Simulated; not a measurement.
# Fe2O6Ba2, PBE: a self-consistent calculation at fixed positions

Program: an electronic-structure code (development build), plane waves with its own PAW datasets. The cell is strained, with displaced atoms. It was generated, and needn't be a real material.

## Input

Lengths are in Å, energies in eV and positions fractional. Keys for the starting density, mixing and convergence are left out.

```yaml
crystal:
  lattice:
    - [4.016142, 0.0055, -4.017527]
    - [-9.0e-05, 4.015945, -0.00559]
    - [4.018626, -0.005679, 4.020012]
  atoms:
    - { symbol: Fe, position: [0.023692, 0.457457, 0.489036] }
    - { symbol: Fe, position: [0.48639, 0.506255, 0.986398] }
    - { symbol: O, position: [0.247303, 0.524139, 0.26602] }
    - { symbol: O, position: [0.771269, 0.495891, 0.729182] }
    - { symbol: O, position: [0.225068, 0.522037, 0.756804] }
    - { symbol: O, position: [0.763073, 0.496411, 0.245383] }
    - { symbol: O, position: [0.003605, 0.98859, 0.519732] }
    - { symbol: O, position: [0.482755, 0.974041, 0.99577] }
    - { symbol: Ba, position: [0.998916, 0.977232, 0.013048] }
    - { symbol: Ba, position: [0.526456, 0.021379, 0.486989] }
kpoints:
  mp_grid: { grid: [3, 5, 3], shift: [0.5, 0.5, 0.5] }
magnetization:
  spin_polarized: false
scf:
  occupations: { method: fermi_dirac }
  lower_state_search: "off"
hamiltonian:
  pseudopotentials: { kind: paw }
  xc: pbe
basis:
  ecutwfc: 420
```

## Result

- Free energy: -24266.2342 eV per cell, -2426.6234 eV per atom (its zero depends on the PAW datasets)
- Energy extrapolated to zero smearing: -24265.9825 eV per cell
- Valence electrons: 88
- k-points at the start of the run: 23
- Spin: not polarised

Electrons near each atom are the smooth valence density's integral over a sphere (radii in Å: Fe 1.40, O 0.95, Ba 1.40). The spheres may overlap, only waves up to 11 Å⁻¹ are summed, and the values aren't ionic charges.

| Atom | Electrons |
|---|---|
| Fe 1 | 16.54 |
| Fe 2 | 15.84 |
| O 3 | 5.62 |
| O 4 | 5.55 |
| O 5 | 5.59 |
| O 6 | 5.58 |
| O 7 | 5.58 |
| O 8 | 5.60 |
| Ba 9 | 7.43 |
| Ba 10 | 7.42 |

Long-wave Fourier components of the smooth valence density, as its integral over the cell times exp(-iG·r), in electrons:

| h k l | d, Å | Re | Im |
|---|---|---|---|
| 0 0 1 | 5.684 | -0.84 | -0.10 |
| 1 0 0 | 5.681 | 2.21 | -2.75 |
| 1 0 -1 | 4.019 | -25.3 | -0.19 |
| 1 0 1 | 4.017 | -25.0 | -1.20 |
| 0 1 0 | 4.016 | -25.0 | -0.40 |
| 0 1 -1 | 3.283 | 0.55 | 5.25 |
| 1 1 0 | 3.282 | 0.18 | -0.19 |
| 0 1 1 | 3.277 | 0.06 | 4.95 |
| 1 -1 0 | 3.276 | -2.50 | 5.41 |
| 1 1 -1 | 2.845 | 19.3 | -1.07 |
| 0 0 2 | 2.842 | 19.1 | 2.41 |
| 2 0 0 | 2.840 | 18.8 | -1.19 |
| 1 -1 1 | 2.840 | 18.6 | -1.46 |
| 1 1 1 | 2.840 | 19.0 | 1.42 |

This state isn't known to be the ground state.
